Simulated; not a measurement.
# F6Mo2K2, r2SCAN: a self-consistent calculation at fixed positions

Program: an electronic-structure code (development build), plane waves with its own PAW datasets. The cell is a slab in vacuum. It was generated, and needn't be a real material.

## Input

Lengths are in Å, energies in eV and positions fractional. Keys for the starting density, mixing and convergence are left out.

```yaml
crystal:
  lattice:
    - [5.753055, 0.0, 0.0]
    - [2.615261, 4.994029, 0.0]
    - [0.0, 0.0, 20.99267536]
  atoms:
    - { symbol: F, position: [0.991083, 0.984782, 0.53074403] }
    - { symbol: F, position: [0.70192, 0.731312, 0.42065191] }
    - { symbol: F, position: [0.520503, 0.537258, 0.53004063] }
    - { symbol: F, position: [0.167387, 0.236724, 0.41335899] }
    - { symbol: F, position: [0.991464, 0.506645, 0.5462973] }
    - { symbol: F, position: [0.681927, 0.23739, 0.40490313] }
    - { symbol: Mo, position: [0.109923, 0.737834, 0.59509687] }
    - { symbol: K, position: [0.471277, 0.048411, 0.54016876] }
    - { symbol: K, position: [0.198099, 0.704358, 0.40993221] }
    - { symbol: Mo, position: [0.830423, 0.382999, 0.47327361] }
kpoints:
  mp_grid: { grid: [4, 4, 1], shift: [0.5, 0.5, 0.0] }
magnetization:
  spin_polarized: false
scf:
  occupations: { method: fermi_dirac, width: 0.0628 }
  lower_state_search: "off"
hamiltonian:
  pseudopotentials: { kind: paw }
  xc: r2scan
efield:
  axis: 3
  dipole_correction: true
basis:
  ecutwfc: 500
```

## Result

- Free energy: -17876.7286 eV per cell, -1787.6729 eV per atom (its zero depends on the PAW datasets)
- Energy extrapolated to zero smearing: -17876.6390 eV per cell
- Valence electrons: 88
- k-points at the start of the run: 8
- Spin: not polarised

Electrons near each atom are the smooth valence density's integral over a sphere (radii in Å: F 0.96, Mo 1.40, K 1.40). The spheres may overlap, only waves up to 11 Å⁻¹ are summed, and the values aren't ionic charges.

| Atom | Electrons |
|---|---|
| F 1 | 6.82 |
| F 2 | 6.69 |
| F 3 | 6.75 |
| F 4 | 6.69 |
| F 5 | 6.78 |
| F 6 | 6.69 |
| Mo 7 | 12.79 |
| K 8 | 7.83 |
| K 9 | 7.80 |
| Mo 10 | 12.65 |

Long-wave Fourier components of the smooth valence density, as its integral over the cell times exp(-iG·r), in electrons:

| h k l | d, Å | Re | Im |
|---|---|---|---|
| 0 0 1 | 20.993 | -79.2 | -3.35 |
| 0 0 2 | 10.496 | 56.1 | 5.18 |
| 0 0 3 | 6.998 | -26.7 | -4.15 |
| 0 0 4 | 5.248 | 0.33 | -0.30 |
| 1 0 0 | 5.096 | 14.1 | 2.93 |
| 0 1 0 | 4.994 | -10.1 | 4.08 |
| 1 0 1 | 4.953 | -7.00 | -0.33 |
| 1 0 -1 | 4.953 | -17.5 | -7.59 |
| 1 1 0 | 4.871 | 7.75 | -1.34 |
| 0 1 1 | 4.858 | 1.86 | -1.00 |
| 0 1 -1 | 4.858 | 17.3 | -4.06 |
| 1 1 1 | 4.745 | -12.4 | 4.46 |
| 1 1 -1 | 4.745 | -0.57 | 1.53 |
| 1 0 2 | 4.585 | -1.39 | 0.95 |

This state isn't known to be the ground state.
